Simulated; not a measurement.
# Yb3OSn, a composed functional: a self-consistent calculation at fixed positions

Program: an electronic-structure code (development build), plane waves with its own PAW datasets. The cell is a crystal's, with a point defect. It was generated, and needn't be a real material.

## Input

Lengths are in Å, energies in eV and positions fractional. Keys for the starting density, mixing and convergence are left out.

```yaml
crystal:
  lattice:
    - [4.802041, -0.001195, 0.000773]
    - [-0.001195, 4.803001, -0.001455]
    - [0.000773, -0.001455, 4.801288]
  atoms:
    - { symbol: Yb, position: [0.024923, 0.033457, 0.071456] }
    - { symbol: O, position: [0.516103, 0.485623, 0.550915] }
    - { symbol: Yb, position: [0.020228, 0.573603, 0.503721] }
    - { symbol: Sn, position: [0.501316, 0.003153, 0.501703] }
    - { symbol: Yb, position: [0.492519, 0.479772, 0.014532] }
kpoints:
  mp_grid: { grid: [2, 2, 2], shift: [0, 0, 0] }
magnetization:
  spin_polarized: false
scf:
  occupations: { method: cold, width: 0.0138 }
hamiltonian:
  pseudopotentials: { kind: paw }
  xc: { preset: r2scan0, exx: 0.304 }
basis:
  ecutwfc: 500
```

## Result

The hybrid ran on the mesh above. Its free energy and density were then corrected to a 4×4×4 mesh, by adding the change that an r2SCAN run showed between the two meshes.

- Free energy: -48006.3135 eV per cell, -9601.2627 eV per atom (its zero depends on the PAW datasets)
- Valence electrons: 92
- k-points at the start of the run: 8
- Spin: not polarised

Electrons near each atom are the smooth valence density's integral over a sphere (radii in Å: Yb 1.40, O 0.95, Sn 1.40). The spheres may overlap, only waves up to 11 Å⁻¹ are summed, and the values aren't ionic charges.

| Atom | Electrons |
|---|---|
| Yb 1 | 22.22 |
| O 2 | 5.72 |
| Yb 3 | 22.24 |
| Sn 4 | 12.33 |
| Yb 5 | 22.24 |

Long-wave Fourier components of the smooth valence density, as its integral over the cell times exp(-iG·r), in electrons:

| h k l | d, Å | Re | Im |
|---|---|---|---|
| 0 1 0 | 4.803 | -12.7 | 1.61 |
| 1 0 0 | 4.802 | 3.48 | -6.05 |
| 0 0 1 | 4.801 | 1.93 | -8.33 |
| 1 -1 0 | 3.397 | 14.2 | -7.32 |
| 0 1 -1 | 3.397 | 11.2 | -5.16 |
| 1 0 1 | 3.396 | -7.17 | -8.80 |
| 1 1 0 | 3.395 | 14.9 | 6.77 |
| 1 0 -1 | 3.395 | -4.40 | 5.59 |
| 0 1 1 | 3.395 | 7.51 | -20.6 |
| 1 -1 1 | 2.774 | 48.9 | -1.75 |
| 1 1 -1 | 2.772 | 47.5 | -4.49 |
| 1 -1 -1 | 2.772 | 47.6 | 12.9 |
| 1 1 1 | 2.772 | 42.8 | -18.1 |
| 0 2 0 | 2.401 | 46.3 | -13.2 |

This state isn't known to be the ground state.
